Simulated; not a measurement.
# YSi2Pt2C, PBE: a self-consistent calculation at fixed positions

Program: an electronic-structure code (development build), plane waves with its own PAW datasets. The cell is a crystal's, with a point defect. It was generated, and needn't be a real material.

## Input

Lengths are in Å, energies in eV and positions fractional. Keys for the starting density, mixing and convergence are left out.

```yaml
crystal:
  lattice:
    - [-0.03433, 4.176396, -0.134483]
    - [4.057601, -0.03433, 0.046651]
    - [1.956618, 2.229634, -5.003019]
  atoms:
    - { symbol: "Y", position: [1.5e-05, 0.001406, 0.000481] }
    - { symbol: Si, position: [0.377884, 0.380173, 0.249545] }
    - { symbol: Si, position: [0.611978, 0.63192, 0.753754] }
    - { symbol: Pt, position: [0.743718, 0.247255, 0.500588] }
    - { symbol: Pt, position: [0.256188, 0.75517, 0.498279] }
    - { symbol: C, position: [0.94285, 0.552372, 0.829775] }
kpoints:
  mp_grid: { grid: [5, 5, 4], shift: [0.0, 0.5, 0.0] }
magnetization:
  spin_polarized: false
scf:
  occupations: { method: gaussian, width: 0.0657 }
  lower_state_search: "off"
hamiltonian:
  pseudopotentials: { kind: paw }
  xc: pbe
total_charge: -2
basis:
  ecutwfc: 420
```

## Result

- Free energy: -30380.7224 eV per cell, -5063.4537 eV per atom (its zero depends on the PAW datasets)
- Energy extrapolated to zero smearing: -30380.7202 eV per cell
- Valence electrons: 61
- k-points at the start of the run: 51
- Spin: not polarised

Electrons near each atom are the smooth valence density's integral over a sphere (radii in Å: Y 1.40, Si 1.40, Pt 1.40, C 1.06). The spheres may overlap, only waves up to 11 Å⁻¹ are summed, and the values aren't ionic charges.

| Atom | Electrons |
|---|---|
| Y 1 | 9.46 |
| Si 2 | 4.25 |
| Si 3 | 5.12 |
| Pt 4 | 17.69 |
| Pt 5 | 18.18 |
| C 6 | 4.84 |

Long-wave Fourier components of the smooth valence density, as its integral over the cell times exp(-iG·r), in electrons:

| h k l | d, Å | Re | Im |
|---|---|---|---|
| 0 0 1 | 4.950 | -19.7 | 2.81 |
| 1 0 1 | 3.934 | 5.57 | 2.87 |
| 0 1 0 | 3.783 | 1.92 | 0.90 |
| 1 0 0 | 3.758 | 5.77 | 1.06 |
| 0 1 1 | 3.725 | 1.39 | -1.88 |
| 1 -1 0 | 2.930 | -16.0 | -1.51 |
| 1 1 1 | 2.885 | -15.0 | -2.18 |
| 1 0 2 | 2.672 | 3.50 | 1.29 |
| 1 -1 1 | 2.592 | 23.5 | -1.80 |
| 0 1 -1 | 2.588 | 4.20 | 2.06 |
| 0 1 2 | 2.533 | 5.65 | -2.17 |
| 1 1 2 | 2.524 | 23.5 | -1.69 |
| 1 0 -1 | 2.511 | 7.50 | -1.23 |
| 0 0 2 | 2.475 | 19.7 | 1.94 |

This state isn't known to be the ground state.
